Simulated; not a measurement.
# Sn3NiSr, r2SCAN with spin-orbit coupling: a self-consistent calculation at fixed positions

Program: an electronic-structure code (development build), plane waves with its own PAW datasets. The cell matches entry 1523462 of the Crystallography Open Database, at 1.025 times its volume per atom.

## Input

Lengths are in Å, energies in eV and positions fractional. Keys for the starting density, mixing and convergence are left out.

```yaml
crystal:
  lattice:
    - [0.0, 4.77857, 0.0]
    - [4.77857, 0.0, 0.0]
    - [2.389285, 2.389285, -5.484266]
  atoms:
    - { symbol: Sn, position: [0.75, 0.25, 0.5] }
    - { symbol: Sn, position: [0.25, 0.75, 0.5] }
    - { symbol: Sn, position: [0.429, 0.429, 0.142] }
    - { symbol: Ni, position: [0.659, 0.659, 0.682] }
    - { symbol: Sr, position: [0.0, 0.0, 0.0] }
kpoints:
  mp_grid: { grid: [4, 4, 4], shift: [0.0, 0.0, 0.0] }
magnetization:
  noncollinear: true
  spin_orbit: true
scf:
  occupations: { method: fermi_dirac }
hamiltonian:
  pseudopotentials: { kind: paw_fr }
  xc: r2scan
basis:
  ecutwfc: 500
```

## Result

- Free energy: -27482.1467 eV per cell, -5496.4293 eV per atom (its zero depends on the PAW datasets)
- Energy extrapolated to zero smearing: -27482.1257 eV per cell
- Valence electrons: 70
- k-points at the start of the run: 64 (the crystal's symmetry wasn't imposed)
- Spin: spinor wavefunctions, with every site's spin moment under 0.01 μB

Electrons near each atom are the smooth valence density's integral over a sphere (radii in Å: Sn 1.40, Ni 1.38, Sr 1.40). The spheres may overlap, only waves up to 11 Å⁻¹ are summed, and the values aren't ionic charges.

| Atom | Electrons |
|---|---|
| Sn 1 | 12.28 |
| Sn 2 | 12.28 |
| Sn 3 | 12.32 |
| Ni 4 | 17.73 |
| Sr 5 | 8.02 |

Long-wave Fourier components of the smooth valence density, as its integral over the cell times exp(-iG·r), in electrons:

| h k l | d, Å | Re | Im |
|---|---|---|---|
| 0 0 1 | 5.484 | -15.2 | 5.94 |
| 0 1 0 | 4.381 | -11.5 | 8.68 |
| 0 1 1 | 4.381 | -11.5 | -8.68 |
| 1 0 0 | 4.381 | -11.5 | 8.68 |
| 1 0 1 | 4.381 | -11.5 | -8.68 |
| 1 1 1 | 3.379 | 10.6 | 0.00 |
| 1 -1 0 | 3.379 | 10.6 | 0.00 |
| 0 1 2 | 2.904 | 15.9 | 5.78 |
| 0 1 -1 | 2.904 | 15.9 | -5.78 |
| 1 0 2 | 2.904 | 15.9 | 5.78 |
| 1 0 -1 | 2.904 | 15.9 | -5.78 |
| 1 1 0 | 2.877 | 19.4 | -6.06 |
| 1 1 2 | 2.877 | 19.4 | 6.06 |
| 1 -1 1 | 2.877 | 19.4 | 6.06 |

This state isn't known to be the ground state.
